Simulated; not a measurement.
# Zn12Sc, a composed functional: a self-consistent calculation at fixed positions

Program: an electronic-structure code (development build), plane waves with its own PAW datasets. The cell is a slab in vacuum. It was generated, and needn't be a real material.

## Input

Lengths are in Å, energies in eV and positions fractional. Keys for the starting density, mixing and convergence are left out.

```yaml
crystal:
  lattice:
    - [6.603714, 0.0, 0.0]
    - [1.994428, -4.62807, 0.0]
    - [0.0, 0.0, 21.75642144]
  atoms:
    - { symbol: Zn, position: [0.019358, 0.171682, 0.53152195] }
    - { symbol: Zn, position: [0.50021, 0.428292, 0.39068925] }
    - { symbol: Zn, position: [0.023967, 0.705517, 0.52451406] }
    - { symbol: Zn, position: [0.518911, 0.91092, 0.39187559] }
    - { symbol: Sc, position: [0.984801, 0.926335, 0.39965893] }
    - { symbol: Zn, position: [0.403165, 0.675208, 0.49553658] }
    - { symbol: Zn, position: [0.626278, 0.143556, 0.48913104] }
    - { symbol: Zn, position: [0.672625, 0.612302, 0.57449598] }
    - { symbol: Zn, position: [0.383351, 0.210663, 0.57137845] }
    - { symbol: Zn, position: [0.847623, 0.039793, 0.60753517] }
    - { symbol: Zn, position: [0.188004, 0.809173, 0.60931075] }
    - { symbol: Zn, position: [0.228516, 0.351034, 0.45388178] }
    - { symbol: Zn, position: [0.793282, 0.500568, 0.44988738] }
kpoints:
  mp_grid: { grid: [3, 4, 1], shift: [0.5, 0.5, 0.0] }
magnetization:
  spin_polarized: false
scf:
  occupations: { method: gaussian, width: 0.1259 }
  lower_state_search: "off"
hamiltonian:
  pseudopotentials: { kind: paw }
  xc: { exchange: { rpw86: 0.23, pbe: 0.77 }, correlation: pbesol }
efield:
  axis: 3
  dipole_correction: true
  amplitude: -0.184
basis:
  ecutwfc: 420
```

## Result

- Free energy: -42114.7307 eV per cell, -3239.5947 eV per atom (its zero depends on the PAW datasets)
- Energy extrapolated to zero smearing: -42114.7113 eV per cell
- Valence electrons: 155
- k-points at the start of the run: 6
- Spin: not polarised

Electrons near each atom are the smooth valence density's integral over a sphere (radii in Å: Zn 1.40, Sc 1.40). The spheres may overlap, only waves up to 11 Å⁻¹ are summed, and the values aren't ionic charges.

| Atom | Electrons |
|---|---|
| Zn 1 | 11.76 |
| Zn 2 | 11.46 |
| Zn 3 | 11.75 |
| Zn 4 | 11.34 |
| Sc 5 | 9.35 |
| Zn 6 | 11.56 |
| Zn 7 | 11.58 |
| Zn 8 | 11.21 |
| Zn 9 | 11.23 |
| Zn 10 | 11.57 |
| Zn 11 | 11.52 |
| Zn 12 | 11.62 |
| Zn 13 | 11.56 |

Long-wave Fourier components of the smooth valence density, as its integral over the cell times exp(-iG·r), in electrons:

| h k l | d, Å | Re | Im |
|---|---|---|---|
| 0 0 1 | 21.756 | -137 | 0.12 |
| 0 0 2 | 10.878 | 90.8 | -1.10 |
| 0 0 3 | 7.252 | -35.9 | 3.02 |
| 1 0 0 | 6.065 | -5.95 | 1.65 |
| 1 0 1 | 5.842 | 6.25 | 11.1 |
| 1 0 -1 | 5.842 | 2.25 | -13.4 |
| 0 0 4 | 5.439 | -7.18 | -4.99 |
| 1 0 2 | 5.297 | -3.16 | -18.4 |
| 1 0 -2 | 5.297 | 3.11 | 18.1 |
| 1 1 0 | 4.679 | 15.0 | 7.94 |
| 1 0 3 | 4.652 | -1.52 | 17.6 |
| 1 0 -3 | 4.652 | -7.66 | -13.8 |
| 0 1 0 | 4.628 | 2.53 | 2.03 |
| 1 1 1 | 4.574 | -11.5 | -0.34 |

This state isn't known to be the ground state.
